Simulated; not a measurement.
# NiGaFe2Ru2F6, PBEsol: a self-consistent calculation at fixed positions

Program: an electronic-structure code (development build), plane waves with its own PAW datasets. The cell is a stack of two films. It was generated, and needn't be a real material.

## Input

Lengths are in Å, energies in eV and positions fractional. Keys for the starting density, mixing and convergence are left out.

```yaml
crystal:
  lattice:
    - [4.575977, 0.033526, -0.038114]
    - [-2.258951, 4.082927, 0.045571]
    - [-0.076298, 0.061288, 9.116584]
  atoms:
    - { symbol: Ni, position: [0.63944, 0.269474, 0.042592] }
    - { symbol: Ga, position: [0.98128, 0.888723, 0.175892] }
    - { symbol: Fe, position: [0.714042, 0.297465, 0.254506] }
    - { symbol: Fe, position: [0.317059, 0.546942, 0.104938] }
    - { symbol: Ru, position: [0.172884, 0.383106, 0.429337] }
    - { symbol: Ru, position: [0.819816, 0.654053, 0.735146] }
    - { symbol: F, position: [0.822932, 0.001057, 0.910207] }
    - { symbol: F, position: [0.567401, 0.419998, 0.904409] }
    - { symbol: F, position: [0.15554, 0.741351, 0.903491] }
    - { symbol: F, position: [0.879055, 0.399041, 0.590768] }
    - { symbol: F, position: [0.144735, 0.044904, 0.584915] }
    - { symbol: F, position: [0.504437, 0.698454, 0.603364] }
kpoints:
  mp_grid: { grid: [5, 5, 2], shift: [0.5, 0.5, 0.5] }
magnetization:
  spin_polarized: false
scf:
  occupations: { method: fermi_dirac }
  lower_state_search: "off"
hamiltonian:
  pseudopotentials: { kind: paw }
  xc: pbesol
basis:
  ecutwfc: 420
```

## Result

- Free energy: -34867.2237 eV per cell, -2905.6020 eV per atom (its zero depends on the PAW datasets)
- Energy extrapolated to zero smearing: -34866.8981 eV per cell
- Valence electrons: 137
- k-points at the start of the run: 25
- Spin: not polarised

Electrons near each atom are the smooth valence density's integral over a sphere (radii in Å: Ni 1.38, Ga 1.40, Fe 1.40, Ru 1.40, F 0.96). The spheres may overlap, only waves up to 11 Å⁻¹ are summed, and the values aren't ionic charges.

| Atom | Electrons |
|---|---|
| Ni 1 | 19.39 |
| Ga 2 | 11.79 |
| Fe 3 | 15.88 |
| Fe 4 | 15.21 |
| Ru 5 | 14.80 |
| Ru 6 | 15.28 |
| F 7 | 6.62 |
| F 8 | 6.99 |
| F 9 | 6.66 |
| F 10 | 6.72 |
| F 11 | 6.64 |
| F 12 | 6.67 |

Long-wave Fourier components of the smooth valence density, as its integral over the cell times exp(-iG·r), in electrons:

| h k l | d, Å | Re | Im |
|---|---|---|---|
| 0 0 1 | 9.115 | 18.9 | -9.19 |
| 0 0 2 | 4.558 | 6.76 | -21.5 |
| 0 1 0 | 4.099 | -26.2 | -11.9 |
| 1 0 0 | 4.020 | 5.43 | 16.2 |
| 1 -1 0 | 3.971 | -0.58 | -9.96 |
| 0 1 1 | 3.757 | -21.4 | 1.85 |
| 0 1 -1 | 3.720 | 24.2 | -1.25 |
| 1 0 -1 | 3.689 | -8.98 | 10.0 |
| 1 -1 -1 | 3.669 | -15.4 | -24.7 |
| 1 0 1 | 3.667 | -21.3 | 15.7 |
| 1 -1 1 | 3.612 | 0.70 | -3.78 |
| 0 1 2 | 3.068 | 2.99 | -12.4 |
| 0 0 3 | 3.038 | -3.30 | 5.94 |
| 0 1 -2 | 3.028 | -9.18 | -17.3 |

This state isn't known to be the ground state.
